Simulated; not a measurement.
# Hg2YbRu2F6, a composed functional: a self-consistent calculation at fixed positions

Program: an electronic-structure code (development build), plane waves with its own PAW datasets. The cell is a stack of two films. It was generated, and needn't be a real material.

## Input

Lengths are in Å, energies in eV and positions fractional. Keys for the starting density, mixing and convergence are left out.

```yaml
crystal:
  lattice:
    - [4.782233, -0.040818, 0.08576]
    - [2.428544, -4.628494, 0.008616]
    - [0.143996, 0.062738, 8.435493]
  atoms:
    - { symbol: Hg, position: [0.643481, 0.83819, 0.105486] }
    - { symbol: Hg, position: [0.998468, 0.140344, 0.133418] }
    - { symbol: Yb, position: [0.296434, 0.499214, 0.332577] }
    - { symbol: Ru, position: [0.31494, 0.647881, 0.830978] }
    - { symbol: Ru, position: [0.964366, 0.292956, 0.566157] }
    - { symbol: F, position: [0.752486, 0.418583, 0.770313] }
    - { symbol: F, position: [0.655395, 0.628146, 0.434667] }
    - { symbol: F, position: [0.187646, 0.510447, 0.652571] }
    - { symbol: F, position: [0.81977, 0.916686, 0.893064] }
    - { symbol: F, position: [0.260479, 0.978818, 0.704934] }
    - { symbol: F, position: [0.739912, 0.088712, 0.542046] }
kpoints:
  mp_grid: { grid: [4, 4, 2], shift: [0.5, 0.0, 0.5] }
magnetization:
  spin_polarized: false
scf:
  occupations: { method: fermi_dirac, width: 0.0178 }
  lower_state_search: "off"
hamiltonian:
  pseudopotentials: { kind: paw }
  xc: { exchange: { rpbe: 0.34, rpw86: 0.66 }, correlation: lyp }
basis:
  ecutwfc: 420
```

## Result

- Free energy: -58246.0897 eV per cell, -5295.0991 eV per atom (its zero depends on the PAW datasets)
- Energy extrapolated to zero smearing: -58246.0854 eV per cell
- Valence electrons: 138
- k-points at the start of the run: 16
- Spin: not polarised

Electrons near each atom are the smooth valence density's integral over a sphere (radii in Å: Hg 1.40, Yb 1.40, Ru 1.40, F 0.96). The spheres may overlap, only waves up to 11 Å⁻¹ are summed, and the values aren't ionic charges.

| Atom | Electrons |
|---|---|
| Hg 1 | 18.69 |
| Hg 2 | 18.59 |
| Yb 3 | 21.94 |
| Ru 4 | 15.27 |
| Ru 5 | 15.57 |
| F 6 | 6.79 |
| F 7 | 6.71 |
| F 8 | 6.78 |
| F 9 | 6.72 |
| F 10 | 6.75 |
| F 11 | 6.73 |

Long-wave Fourier components of the smooth valence density, as its integral over the cell times exp(-iG·r), in electrons:

| h k l | d, Å | Re | Im |
|---|---|---|---|
| 0 0 1 | 8.431 | -2.71 | -3.81 |
| 0 1 0 | 4.607 | -10.9 | 1.74 |
| 1 1 0 | 4.273 | 13.5 | -4.71 |
| 0 0 2 | 4.215 | -8.25 | -12.7 |
| 1 0 0 | 4.213 | 8.03 | -3.10 |
| 0 1 -1 | 4.069 | 27.7 | 19.2 |
| 0 1 1 | 4.017 | 23.6 | 16.9 |
| 1 1 1 | 3.849 | 4.58 | 6.16 |
| 1 0 1 | 3.828 | -1.43 | 14.3 |
| 1 1 -1 | 3.774 | -9.31 | -12.7 |
| 1 0 -1 | 3.713 | -3.83 | 5.69 |
| 0 1 -2 | 3.134 | 33.6 | 27.8 |
| 0 1 2 | 3.087 | -3.56 | -35.7 |
| 1 0 2 | 3.038 | 23.2 | 5.70 |

This state isn't known to be the ground state.
